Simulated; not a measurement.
# Cd2Nb2, a composed functional: a self-consistent calculation at fixed positions

Program: an electronic-structure code (development build), plane waves with its own PAW datasets. The cell is a known structure type with other elements put in, at an estimated volume. It was generated, and needn't be a real material.

## Input

Lengths are in Å, energies in eV and positions fractional. Keys for the starting density, mixing and convergence are left out.

```yaml
crystal:
  lattice:
    - [5.08213455, 0.0, 0.0]
    - [0.0, 3.27676938, 0.0]
    - [0.0, 0.0, 5.35822002]
  atoms:
    - { symbol: Cd, position: [0.25, 0.0, 0.177] }
    - { symbol: Cd, position: [0.75, 0.0, 0.823] }
    - { symbol: Nb, position: [0.25, 0.5, 0.682] }
    - { symbol: Nb, position: [0.75, 0.5, 0.318] }
kpoints:
  mp_grid: { grid: [4, 6, 4], shift: [0.0, 0.5, 0.0] }
magnetization:
  spin_polarized: false
scf:
  occupations: { method: fermi_dirac }
  lower_state_search: "off"
hamiltonian:
  pseudopotentials: { kind: paw }
  xc: { exchange: r2scan, correlation: pbe }
basis:
  ecutwfc: 500
```

## Result

- Free energy: -25659.7384 eV per cell, -6414.9346 eV per atom (its zero depends on the PAW datasets)
- Energy extrapolated to zero smearing: -25659.6791 eV per cell
- Valence electrons: 66
- k-points at the start of the run: 27
- Spin: not polarised

Electrons near each atom are the smooth valence density's integral over a sphere (radii in Å: Cd 1.40, Nb 1.40). The spheres may overlap, only waves up to 11 Å⁻¹ are summed, and the values aren't ionic charges.

| Atom | Electrons |
|---|---|
| Cd 1 | 18.79 |
| Cd 2 | 18.79 |
| Nb 3 | 10.96 |
| Nb 4 | 10.96 |

Long-wave Fourier components of the smooth valence density, as its integral over the cell times exp(-iG·r), in electrons:

| h k l | d, Å | Re | Im |
|---|---|---|---|
| 0 0 1 | 5.358 | 6.77 | 0.00 |
| 1 0 1 | 3.687 | -12.3 | 0.00 |
| 1 0 -1 | 3.687 | 12.3 | 0.00 |
| 0 1 0 | 3.277 | 13.9 | 0.00 |
| 0 1 1 | 2.796 | 16.5 | 0.00 |
| 0 1 -1 | 2.796 | 16.5 | 0.00 |
| 0 0 2 | 2.679 | -22.6 | 0.00 |
| 2 0 0 | 2.541 | -34.4 | 0.00 |
| 1 1 1 | 2.449 | -29.8 | 0.00 |
| 1 1 -1 | 2.449 | 29.8 | 0.00 |
| 1 -1 1 | 2.449 | -29.8 | 0.00 |
| 1 -1 -1 | 2.449 | 29.8 | 0.00 |
| 1 0 2 | 2.370 | -25.1 | 0.00 |
| 1 0 -2 | 2.370 | 25.1 | 0.00 |

This state isn't known to be the ground state.
